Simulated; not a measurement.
# Se4CdIn2, PBE with spin-orbit coupling: a self-consistent calculation at fixed positions

Program: an electronic-structure code (development build), plane waves with its own PAW datasets. The cell is a known structure type with other elements put in, at an estimated volume. It was generated, and needn't be a real material.

## Input

Lengths are in Å, energies in eV and positions fractional. Keys for the starting density, mixing and convergence are left out.

```yaml
crystal:
  lattice:
    - [0.0, 5.777663, 0.0]
    - [5.777663, 0.0, 0.0]
    - [2.888831, 2.888831, -5.913985]
  atoms:
    - { symbol: Se, position: [0.367, 0.407, 0.726] }
    - { symbol: Se, position: [0.593, 0.093, 0.274] }
    - { symbol: Se, position: [0.907, 0.867, 0.726] }
    - { symbol: Se, position: [0.133, 0.633, 0.274] }
    - { symbol: Cd, position: [0.0, 0.0, 0.0] }
    - { symbol: In, position: [0.75, 0.25, 0.5] }
    - { symbol: In, position: [0.5, 0.5, 0.0] }
kpoints:
  mp_grid: { grid: [4, 4, 3], shift: [0.5, 0.5, 0.0] }
magnetization:
  noncollinear: true
  spin_orbit: true
scf:
  occupations: { method: fermi_dirac, width: 0.0378 }
hamiltonian:
  pseudopotentials: { kind: paw_fr }
  xc: pbe
basis:
  ecutwfc: 420
```

## Result

- Free energy: -41337.5760 eV per cell, -5905.3680 eV per atom (its zero depends on the PAW datasets)
- Energy extrapolated to zero smearing: -41337.5760 eV per cell
- Valence electrons: 110
- k-points at the start of the run: 24
- Spin: spinor wavefunctions, with every site's spin moment under 0.01 μB

Electrons near each atom are the smooth valence density's integral over a sphere (radii in Å: Se 1.40, Cd 1.40, In 1.40). The spheres may overlap, only waves up to 11 Å⁻¹ are summed, and the values aren't ionic charges.

| Atom | Electrons |
|---|---|
| Se 1 | 15.05 |
| Se 2 | 15.05 |
| Se 3 | 15.05 |
| Se 4 | 15.05 |
| Cd 5 | 18.82 |
| In 6 | 11.53 |
| In 7 | 11.49 |

Long-wave Fourier components of the smooth valence density, as its integral over the cell times exp(-iG·r), in electrons:

| h k l | d, Å | Re | Im |
|---|---|---|---|
| 0 0 1 | 5.914 | 9.10 | 0.00 |
| 0 1 0 | 5.191 | 6.74 | -5.12 |
| 0 1 1 | 5.191 | 6.74 | 5.12 |
| 1 0 0 | 5.191 | 6.74 | 5.12 |
| 1 0 1 | 5.191 | 6.74 | -5.12 |
| 1 -1 0 | 4.085 | 14.9 | 0.00 |
| 1 1 1 | 4.085 | 14.9 | 0.00 |
| 1 1 2 | 3.361 | 31.0 | -45.5 |
| 1 -1 1 | 3.361 | 31.0 | 45.5 |
| 1 -1 -1 | 3.361 | 31.0 | -45.5 |
| 1 1 0 | 3.361 | 31.0 | 45.5 |
| 0 1 2 | 3.257 | 6.16 | -11.0 |
| 0 1 -1 | 3.257 | 6.16 | 11.0 |
| 1 0 2 | 3.257 | 6.16 | 11.0 |

This state isn't known to be the ground state.
